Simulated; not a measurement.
# Pt3, r2SCAN: a self-consistent calculation at fixed positions

Program: an electronic-structure code (development build), plane waves with its own PAW datasets. The cell is a crystal's, with a point defect. It was generated, and needn't be a real material.

## Input

Lengths are in Å, energies in eV and positions fractional. Keys for the starting density, mixing and convergence are left out.

```yaml
crystal:
  lattice:
    - [4.140559, -0.006309, -0.005605]
    - [-0.006309, 4.133256, 0.012308]
    - [-0.005605, 0.012308, 4.133439]
  atoms:
    - { symbol: Pt, position: [0.02832, 0.601489, 0.503497] }
    - { symbol: Pt, position: [0.593945, 0.023185, 0.483198] }
    - { symbol: Pt, position: [0.429264, 0.552848, 0.998903] }
kpoints:
  mp_grid: { grid: [4, 4, 4], shift: [0.0, 0.5, 0.5] }
magnetization:
  spin_polarized: false
scf:
  occupations: { method: cold, width: 0.0989 }
  lower_state_search: "off"
hamiltonian:
  pseudopotentials: { kind: paw }
  xc: r2scan
basis:
  ecutwfc: 500
```

## Result

- Free energy: -37607.3952 eV per cell, -12535.7984 eV per atom (its zero depends on the PAW datasets)
- Energy extrapolated to zero smearing: -37607.3964 eV per cell
- Valence electrons: 54
- k-points at the start of the run: 32
- Spin: not polarised

Electrons near each atom are the smooth valence density's integral over a sphere (radii in Å: Pt 1.40). The spheres may overlap, only waves up to 11 Å⁻¹ are summed, and the values aren't ionic charges.

| Atom | Electrons |
|---|---|
| Pt 1 | 16.78 |
| Pt 2 | 16.69 |
| Pt 3 | 16.67 |

Long-wave Fourier components of the smooth valence density, as its integral over the cell times exp(-iG·r), in electrons:

| h k l | d, Å | Re | Im |
|---|---|---|---|
| 1 0 0 | 4.141 | -10.1 | -0.69 |
| 0 0 1 | 4.133 | -13.4 | -1.04 |
| 0 1 0 | 4.133 | -10.2 | 10.5 |
| 0 1 1 | 2.931 | -12.2 | -2.72 |
| 1 -1 0 | 2.930 | -11.5 | 7.33 |
| 1 0 -1 | 2.929 | -11.9 | -9.63 |
| 1 0 1 | 2.921 | -10.5 | -7.43 |
| 1 1 0 | 2.921 | -4.54 | 15.9 |
| 0 1 -1 | 2.914 | -11.5 | -0.01 |
| 1 -1 -1 | 2.397 | 20.7 | 5.36 |
| 1 1 1 | 2.388 | 20.7 | -10.1 |
| 1 -1 1 | 2.383 | 21.4 | 6.66 |
| 1 1 -1 | 2.383 | 19.7 | -11.3 |
| 2 0 0 | 2.070 | 13.3 | -3.42 |

This state isn't known to be the ground state.
